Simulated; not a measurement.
# Ge4Nd4, PBE: a self-consistent calculation at fixed positions

Program: an electronic-structure code (development build), plane waves with its own PAW datasets. The cell is a known structure type with other elements put in, then strained and with its atoms displaced. It was generated, and needn't be a real material.

## Input

Lengths are in Å, energies in eV and positions fractional. Keys for the starting density, mixing and convergence are left out.

```yaml
crystal:
  lattice:
    - [4.541171, 0.014089, -0.035818]
    - [2.249314, -6.732149, 0.181038]
    - [0.052993, 0.194959, -6.734319]
  atoms:
    - { symbol: Ge, position: [0.344346, 0.226003, 0.438259] }
    - { symbol: Ge, position: [0.624191, 0.777199, 0.938975] }
    - { symbol: Ge, position: [0.587998, 0.810321, 0.553732] }
    - { symbol: Ge, position: [0.385092, 0.210971, 0.039574] }
    - { symbol: Nd, position: [0.063055, 0.915453, 0.229468] }
    - { symbol: Nd, position: [0.949484, 0.132292, 0.760268] }
    - { symbol: Nd, position: [0.253291, 0.561663, 0.767317] }
    - { symbol: Nd, position: [0.772241, 0.453743, 0.278069] }
kpoints:
  mp_grid: { grid: [4, 3, 3], shift: [0.5, 0.5, 0.0] }
magnetization:
  spin_polarized: false
scf:
  occupations: { method: fermi_dirac }
  lower_state_search: "off"
hamiltonian:
  pseudopotentials: { kind: paw }
  xc: pbe
basis:
  ecutwfc: 420
```

## Result

- Free energy: -46503.2104 eV per cell, -5812.9013 eV per atom (its zero depends on the PAW datasets)
- Energy extrapolated to zero smearing: -46502.0293 eV per cell
- Valence electrons: 112
- k-points at the start of the run: 18
- Spin: not polarised

Electrons near each atom are the smooth valence density's integral over a sphere (radii in Å: Ge 1.40, Nd 1.40). The spheres may overlap, only waves up to 11 Å⁻¹ are summed, and the values aren't ionic charges.

| Atom | Electrons |
|---|---|
| Ge 1 | 12.96 |
| Ge 2 | 12.98 |
| Ge 3 | 12.91 |
| Ge 4 | 12.95 |
| Nd 5 | 11.54 |
| Nd 6 | 11.53 |
| Nd 7 | 11.57 |
| Nd 8 | 11.58 |

Long-wave Fourier components of the smooth valence density, as the integral over the cell of the density times exp(-iG·r), in electrons:

| h k l | d, Å | Re | Im |
|---|---|---|---|
| 0 1 0 | 6.731 | 7.88 | -2.23 |
| 0 0 1 | 6.725 | 1.84 | 1.24 |
| 0 1 -1 | 4.902 | 10.7 | 2.04 |
| 0 1 1 | 4.624 | -8.45 | 0.46 |
| 1 0 0 | 4.310 | -14.4 | -3.83 |
| 1 1 0 | 4.295 | -15.9 | -6.10 |
| 1 0 1 | 3.685 | 1.19 | -2.17 |
| 1 1 -1 | 3.627 | 4.64 | 3.21 |
| 1 1 1 | 3.613 | -0.46 | 4.79 |
| 1 0 -1 | 3.575 | 0.03 | 3.14 |
| 0 2 0 | 3.365 | -21.9 | 0.58 |
| 0 0 2 | 3.362 | 3.31 | 6.31 |
| 1 -1 0 | 3.200 | 21.3 | 3.40 |
| 1 2 0 | 3.183 | 12.5 | -0.80 |

This state isn't known to be the ground state. Spin polarisation was switched off, and a magnetic state may lie much lower.
